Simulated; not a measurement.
# Ba4Mn2Te2O12, PBE: a self-consistent calculation at fixed positions

Program: an electronic-structure code (development build), plane waves with its own PAW datasets. The cell is strained, with displaced atoms. It was generated, and needn't be a real material.

## Input

Lengths are in Å, energies in eV and positions fractional. Keys for the starting density, mixing and convergence are left out.

```yaml
crystal:
  lattice:
    - [-3.961496, 0.014011, 3.958993]
    - [3.974697, 0.001924, 3.972193]
    - [-0.012087, 7.982566, 0.015935]
  atoms:
    - { symbol: Ba, position: [0.008945, 0.508383, 0.248845] }
    - { symbol: Ba, position: [0.501973, 0.000485, 0.740609] }
    - { symbol: Ba, position: [0.999761, 0.499745, 0.764478] }
    - { symbol: Ba, position: [0.505302, 0.989675, 0.248969] }
    - { symbol: Mn, position: [0.996728, 0.994014, 0.998189] }
    - { symbol: Mn, position: [0.507229, 0.486019, 0.49306] }
    - { symbol: Te, position: [0.009018, 0.001481, 0.504923] }
    - { symbol: Te, position: [0.503413, 0.485501, 0.99642] }
    - { symbol: O, position: [0.234156, 0.75238, 0.489268] }
    - { symbol: O, position: [0.743799, 0.263064, 0.002578] }
    - { symbol: O, position: [0.992837, 0.99648, 0.267895] }
    - { symbol: O, position: [0.507268, 0.505242, 0.759549] }
    - { symbol: O, position: [0.258186, 0.734256, 0.995175] }
    - { symbol: O, position: [0.765745, 0.236845, 0.49434] }
    - { symbol: O, position: [0.983792, 0.994806, 0.734293] }
    - { symbol: O, position: [0.480672, 0.505581, 0.235716] }
    - { symbol: O, position: [0.262789, 0.267703, 0.988111] }
    - { symbol: O, position: [0.770135, 0.763992, 0.514205] }
    - { symbol: O, position: [0.235513, 0.242637, 0.492928] }
    - { symbol: O, position: [0.729684, 0.73618, 0.985349] }
kpoints:
  mp_grid: { grid: [3, 3, 3], shift: [0.5, 0.5, 0.0] }
magnetization:
  spin_polarized: false
scf:
  occupations: { method: fermi_dirac }
  lower_state_search: "off"
hamiltonian:
  pseudopotentials: { kind: paw }
  xc: pbe
basis:
  ecutwfc: 420
```

## Result

- Free energy: -52367.5240 eV per cell, -2618.3762 eV per atom (its zero depends on the PAW datasets)
- Energy extrapolated to zero smearing: -52367.2309 eV per cell
- Valence electrons: 174
- k-points at the start of the run: 14
- Spin: not polarised

Electrons near each atom are the smooth valence density's integral over a sphere (radii in Å: Ba 1.40, Mn 1.40, Te 1.40, O 0.95). The spheres may overlap, only waves up to 11 Å⁻¹ are summed, and the values aren't ionic charges.

| Atom | Electrons |
|---|---|
| Ba 1 | 7.47 |
| Ba 2 | 7.47 |
| Ba 3 | 7.49 |
| Ba 4 | 7.46 |
| Mn 5 | 14.59 |
| Mn 6 | 14.65 |
| Te 7 | 15.93 |
| Te 8 | 15.87 |
| O 9 | 5.79 |
| O 10 | 5.83 |
| O 11 | 5.78 |
| O 12 | 5.79 |
| O 13 | 5.76 |
| O 14 | 5.80 |
| O 15 | 5.83 |
| O 16 | 5.78 |
| O 17 | 5.84 |
| O 18 | 5.79 |
| O 19 | 5.81 |
| O 20 | 5.79 |

Long-wave Fourier components of the smooth valence density, as the integral over the cell of the density times exp(-iG·r), in electrons:

| h k l | d, Å | Re | Im |
|---|---|---|---|
| 0 0 1 | 7.982 | 0.03 | 1.01 |
| 0 1 0 | 5.619 | -0.76 | -0.41 |
| 1 0 0 | 5.601 | 0.69 | 0.71 |
| 0 1 1 | 4.596 | -5.44 | 1.30 |
| 1 0 1 | 4.596 | -6.04 | 1.00 |
| 0 1 -1 | 4.593 | -4.99 | -0.05 |
| 1 0 -1 | 4.574 | -1.78 | -0.13 |
| 0 0 2 | 3.991 | 45.7 | 3.62 |
| 1 -1 0 | 3.968 | 45.6 | -0.87 |
| 1 1 0 | 3.966 | 45.8 | 3.44 |
| 1 -1 1 | 3.558 | 0.47 | 2.55 |
| 1 1 1 | 3.557 | 0.30 | -0.64 |
| 1 -1 -1 | 3.549 | -1.44 | -0.95 |
| 1 1 -1 | 3.546 | -1.12 | 2.01 |

This state isn't known to be the ground state. Spin polarisation was switched off, and a magnetic state may lie much lower.
